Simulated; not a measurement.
# YBaFe2O5, r2SCAN: a self-consistent calculation at fixed positions

Program: an electronic-structure code (development build), plane waves with its own PAW datasets. The cell is a slab in vacuum. It was generated, and needn't be a real material.

## Input

Lengths are in Å, energies in eV and positions fractional. Keys for the starting density, mixing and convergence are left out.

```yaml
crystal:
  lattice:
    - [5.612061, 0.0, 0.0]
    - [0.132657, 7.611305, 0.0]
    - [0.0, 0.0, 11.428804]
  atoms:
    - { symbol: "Y", position: [0.644293, 0.473621, 0.189288] }
    - { symbol: Ba, position: [0.600555, 0.006299, 0.190859] }
    - { symbol: Fe, position: [0.115255, 0.232431, 0.203947], spin: 4.0 }
    - { symbol: Fe, position: [0.136614, 0.750872, 0.18743], spin: -4.0 }
    - { symbol: O, position: [0.118491, 0.98624, 0.187281] }
    - { symbol: O, position: [0.390865, 0.279148, 0.064207] }
    - { symbol: O, position: [0.403097, 0.699145, 0.062362] }
    - { symbol: O, position: [0.871406, 0.253893, 0.060333] }
    - { symbol: O, position: [0.871322, 0.69617, 0.07594] }
kpoints:
  mp_grid: { grid: [3, 3, 1], shift: [0.5, 0.0, 0.0] }
magnetization:
  spin_polarized: true
scf:
  occupations: { method: fermi_dirac }
hamiltonian:
  pseudopotentials: { kind: paw }
  xc: r2scan
basis:
  ecutwfc: 500
```

## Result

- Free energy: -21632.3299 eV per cell, -2403.5922 eV per atom (its zero depends on the PAW datasets)
- Energy extrapolated to zero smearing: -21632.2766 eV per cell
- Valence electrons: 83
- k-points at the start of the run: 5
- Spin: collinear
- Total spin moment of the cell: about 0.8 μB

Electrons near each atom are the smooth valence density's integral over a sphere (radii in Å: Y 1.40, Ba 1.40, Fe 1.40, O 0.95). The spheres may overlap, only waves up to 11 Å⁻¹ are summed, and the values aren't ionic charges. The spin moments are the program's own, from other spheres that don't overlap.

| Atom | Electrons | Spin moment, μB |
|---|---|---|
| Y 1 | 8.62 | -0.01 |
| Ba 2 | 7.35 | -0.01 |
| Fe 3 | 15.27 | 3.25 |
| Fe 4 | 15.61 | -3.19 |
| O 5 | 5.72 | 0.00 |
| O 6 | 5.39 | 0.61 |
| O 7 | 5.39 | -0.49 |
| O 8 | 5.38 | 0.69 |
| O 9 | 5.44 | -0.36 |

Long-wave Fourier components of the smooth valence density, as the integral over the cell of the density times exp(-iG·r), in electrons:

| h k l | d, Å | Re | Im |
|---|---|---|---|
| 0 0 1 | 11.429 | 42.0 | -61.6 |
| 0 1 0 | 7.611 | 1.33 | -1.87 |
| 0 1 1 | 6.335 | -3.77 | -3.44 |
| 0 1 -1 | 6.335 | -0.94 | 4.13 |
| 0 0 2 | 5.714 | -21.7 | -49.0 |
| 1 0 0 | 5.611 | 12.3 | -12.1 |
| 1 0 1 | 5.037 | -8.93 | -15.7 |
| 1 0 -1 | 5.037 | 14.9 | 9.36 |
| 0 1 2 | 4.570 | -5.49 | 1.31 |
| 0 1 -2 | 4.570 | -9.11 | 1.60 |
| 1 1 0 | 4.555 | 8.09 | -6.94 |
| 1 -1 0 | 4.479 | 3.16 | -6.34 |
| 1 1 1 | 4.231 | -1.98 | -8.10 |
| 1 1 -1 | 4.231 | 10.8 | 4.58 |

This state isn't known to be the ground state.
